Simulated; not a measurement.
# Au7Sn2Rb4, r2SCAN: a self-consistent calculation at fixed positions

Program: an electronic-structure code (development build), plane waves with its own PAW datasets. The cell is a known structure type with other elements put in, at an estimated volume, with no exact symmetry. It was generated, and needn't be a real material.

## Input

Lengths are in Å, energies in eV and positions fractional. Keys for the starting density, mixing and convergence are left out.

```yaml
crystal:
  lattice:
    - [6.91695475, -0.00283617, -0.08400379]
    - [-3.46093305, 5.92602967, 0.08746717]
    - [-3.57889786, 2.05103171, 9.78457199]
  atoms:
    - { symbol: Au, position: [0.766596, 0.184257, 0.764729] }
    - { symbol: Au, position: [0.790203, 0.821879, 0.740318] }
    - { symbol: Au, position: [0.227659, 0.260078, 0.775903] }
    - { symbol: Au, position: [0.188477, 0.749101, 0.246416] }
    - { symbol: Au, position: [0.821738, 0.817714, 0.202855] }
    - { symbol: Au, position: [0.209458, 0.200628, 0.246691] }
    - { symbol: Au, position: [0.989543, 0.98993, 0.992762] }
    - { symbol: Sn, position: [0.462069, 0.573093, 0.334177] }
    - { symbol: Sn, position: [0.551606, 0.442427, 0.629552] }
    - { symbol: Rb, position: [0.202035, 0.861232, 0.53925] }
    - { symbol: Rb, position: [0.858746, 0.196937, 0.429597] }
    - { symbol: Rb, position: [0.277184, 0.623845, 0.951158] }
    - { symbol: Rb, position: [0.661873, 0.325842, 0.06441] }
kpoints:
  mp_grid: { grid: [3, 3, 2], shift: [0.5, 0.5, 0.5] }
magnetization:
  spin_polarized: false
scf:
  occupations: { method: fermi_dirac, width: 0.0441 }
  lower_state_search: "off"
hamiltonian:
  pseudopotentials: { kind: paw }
  xc: r2scan
basis:
  ecutwfc: 500
```

## Result

- Free energy: -117337.7316 eV per cell, -9025.9794 eV per atom (its zero depends on the PAW datasets)
- Energy extrapolated to zero smearing: -117337.7163 eV per cell
- Valence electrons: 197
- k-points at the start of the run: 9
- Spin: not polarised

Electrons near each atom are the smooth valence density's integral over a sphere (radii in Å: Au 1.40, Sn 1.40, Rb 1.40). The spheres may overlap, only waves up to 11 Å⁻¹ are summed, and the values aren't ionic charges.

| Atom | Electrons |
|---|---|
| Au 1 | 17.91 |
| Au 2 | 17.84 |
| Au 3 | 17.83 |
| Au 4 | 17.95 |
| Au 5 | 18.00 |
| Au 6 | 17.94 |
| Au 7 | 17.91 |
| Sn 8 | 12.45 |
| Sn 9 | 12.33 |
| Rb 10 | 7.47 |
| Rb 11 | 7.46 |
| Rb 12 | 7.46 |
| Rb 13 | 7.45 |

Long-wave Fourier components of the smooth valence density, as its integral over the cell times exp(-iG·r), in electrons:

| h k l | d, Å | Re | Im |
|---|---|---|---|
| 0 0 1 | 9.724 | 12.0 | -2.73 |
| 1 -1 -1 | 5.886 | 21.1 | 1.14 |
| 1 0 0 | 5.835 | 21.3 | -0.50 |
| 0 1 0 | 5.788 | 18.1 | -1.34 |
| 1 0 -1 | 5.552 | 52.0 | 8.81 |
| 0 1 1 | 5.518 | 48.4 | 3.49 |
| 1 -1 0 | 5.473 | 55.0 | 7.21 |
| 0 0 2 | 4.862 | -61.7 | -3.13 |
| 1 -1 -2 | 4.688 | -0.58 | -1.88 |
| 1 0 1 | 4.590 | -7.54 | -4.69 |
| 0 1 -1 | 4.564 | -12.6 | -2.38 |
| 1 0 -2 | 4.201 | -16.7 | -1.68 |
| 0 1 2 | 4.189 | 7.28 | -0.06 |
| 1 -1 1 | 4.115 | 0.40 | 3.24 |

This state isn't known to be the ground state.
